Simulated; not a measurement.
# S4Sb4I4, a composed functional: a self-consistent calculation at fixed positions

Program: an electronic-structure code (development build), plane waves with its own PAW datasets. The cell is strained, with displaced atoms. It was generated, and needn't be a real material.

## Input

Lengths are in Å, energies in eV and positions fractional. Keys for the starting density, mixing and convergence are left out.

```yaml
crystal:
  lattice:
    - [8.50349, 0.008525, 0.042434]
    - [0.010141, 10.097143, -0.001918]
    - [0.020792, -0.00079, 4.153721]
  atoms:
    - { symbol: S, position: [0.836872, 0.060791, 0.256137] }
    - { symbol: S, position: [0.166655, 0.93636, 0.736482] }
    - { symbol: S, position: [0.328214, 0.44051, 0.264732] }
    - { symbol: S, position: [0.666457, 0.564891, 0.76256] }
    - { symbol: Sb, position: [0.114866, 0.12694, 0.258922] }
    - { symbol: Sb, position: [0.886338, 0.866642, 0.742018] }
    - { symbol: Sb, position: [0.618429, 0.37837, 0.257846] }
    - { symbol: Sb, position: [0.384958, 0.628461, 0.757961] }
    - { symbol: I, position: [0.519165, 0.824681, 0.241349] }
    - { symbol: I, position: [0.49262, 0.173171, 0.749941] }
    - { symbol: I, position: [0.011174, 0.670125, 0.247578] }
    - { symbol: I, position: [0.977053, 0.325205, 0.754997] }
kpoints:
  mp_grid: { grid: [2, 2, 4], shift: [0.5, 0.0, 0.0] }
magnetization:
  spin_polarized: false
scf:
  occupations: { method: fermi_dirac }
  lower_state_search: "off"
hamiltonian:
  pseudopotentials: { kind: paw }
  xc: { exchange: r2scan, correlation: pbe }
basis:
  ecutwfc: 500
```

## Result

- Free energy: -59732.3302 eV per cell, -4977.6942 eV per atom (its zero depends on the PAW datasets)
- Energy extrapolated to zero smearing: -59732.3301 eV per cell
- Valence electrons: 152
- k-points at the start of the run: 8
- Spin: not polarised

Electrons near each atom are the smooth valence density's integral over a sphere (radii in Å: S 1.32, Sb 1.40, I 1.40). The spheres may overlap, only waves up to 11 Å⁻¹ are summed, and the values aren't ionic charges.

| Atom | Electrons |
|---|---|
| S 1 | 5.26 |
| S 2 | 5.25 |
| S 3 | 5.22 |
| S 4 | 5.27 |
| Sb 5 | 12.80 |
| Sb 6 | 12.79 |
| Sb 7 | 12.76 |
| Sb 8 | 12.80 |
| I 9 | 15.09 |
| I 10 | 15.08 |
| I 11 | 15.09 |
| I 12 | 15.08 |

Long-wave Fourier components of the smooth valence density, as its integral over the cell times exp(-iG·r), in electrons:

| h k l | d, Å | Re | Im |
|---|---|---|---|
| 0 1 0 | 10.097 | -0.94 | 0.94 |
| 1 0 0 | 8.503 | 0.45 | 2.31 |
| 1 1 0 | 6.511 | 8.98 | -0.91 |
| 1 -1 0 | 6.498 | 8.16 | -0.22 |
| 0 2 0 | 5.049 | -20.5 | -0.83 |
| 1 2 0 | 4.345 | -23.8 | -1.16 |
| 1 -2 0 | 4.337 | 23.0 | -1.41 |
| 2 0 0 | 4.252 | 47.2 | -0.11 |
| 0 0 1 | 4.154 | -0.40 | 0.02 |
| 2 1 0 | 3.921 | -16.3 | -0.94 |
| 2 -1 0 | 3.916 | 17.4 | -1.75 |
| 0 1 -1 | 3.842 | -8.73 | 0.85 |
| 0 1 1 | 3.841 | 6.61 | 1.82 |
| 1 0 1 | 3.747 | -1.54 | -0.31 |

This state isn't known to be the ground state.
